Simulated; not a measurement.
# CuY, a composed functional: a self-consistent calculation at fixed positions

Program: an electronic-structure code (development build), plane waves with its own PAW datasets. The cell is a known structure type with other elements put in, at an estimated volume. It was generated, and needn't be a real material.

## Input

Lengths are in Å, energies in eV and positions fractional. Keys for the starting density, mixing and convergence are left out.

```yaml
crystal:
  lattice:
    - [3.757184, 0.0, 0.0]
    - [0.0, 3.757184, 0.0]
    - [0.0, 0.0, 3.757184]
  atoms:
    - { symbol: Cu, position: [0.0, 0.0, 0.0], spin: 1.0 }
    - { symbol: "Y", position: [0.5, 0.5, 0.5] }
kpoints:
  mp_grid: { grid: [3, 3, 3], shift: [0, 0, 0] }
magnetization:
  spin_polarized: true
scf:
  occupations: { method: cold, width: 0.2628 }
hamiltonian:
  pseudopotentials: { kind: paw }
  xc: { preset: r2scan0, exx: 0.166 }
basis:
  ecutwfc: 500
```

## Result

The hybrid ran on the mesh above. Its free energy and density were then corrected to a 5×5×5 mesh, by adding the change that an r2SCAN run showed between the two meshes.

- Free energy: -10489.1082 eV per cell, -5244.5541 eV per atom (its zero depends on the PAW datasets)
- Valence electrons: 30
- k-points at the start of the run: 4
- Spin: collinear
- Total spin moment of the cell: about 0.7 μB

Electrons near each atom are the smooth valence density's integral over a sphere (radii in Å: Cu 1.40, Y 1.40). The spheres may overlap, only waves up to 11 Å⁻¹ are summed, and the values aren't ionic charges. The spin moments are the program's own, from other spheres that don't overlap.

| Atom | Electrons | Spin moment, μB |
|---|---|---|
| Cu 1 | 18.30 | 0.28 |
| Y 2 | 8.59 | 0.43 |

Long-wave Fourier components of the smooth valence density, as its integral over the cell times exp(-iG·r), in electrons:

| h k l | d, Å | Re | Im |
|---|---|---|---|
| 0 0 1 | 3.757 | 9.58 | 0.00 |
| 0 1 0 | 3.757 | 9.58 | 0.00 |
| 1 0 0 | 3.757 | 9.58 | 0.00 |
| 0 1 1 | 2.657 | 18.2 | 0.00 |
| 0 1 -1 | 2.657 | 18.2 | 0.00 |
| 1 0 1 | 2.657 | 18.2 | 0.00 |
| 1 0 -1 | 2.657 | 18.2 | 0.00 |
| 1 1 0 | 2.657 | 18.2 | 0.00 |
| 1 -1 0 | 2.657 | 18.2 | 0.00 |
| 1 1 1 | 2.169 | 8.68 | 0.00 |
| 1 1 -1 | 2.169 | 8.68 | 0.00 |
| 1 -1 1 | 2.169 | 8.68 | 0.00 |
| 1 -1 -1 | 2.169 | 8.68 | 0.00 |
| 0 0 2 | 1.879 | 13.4 | 0.00 |

This state isn't known to be the ground state.
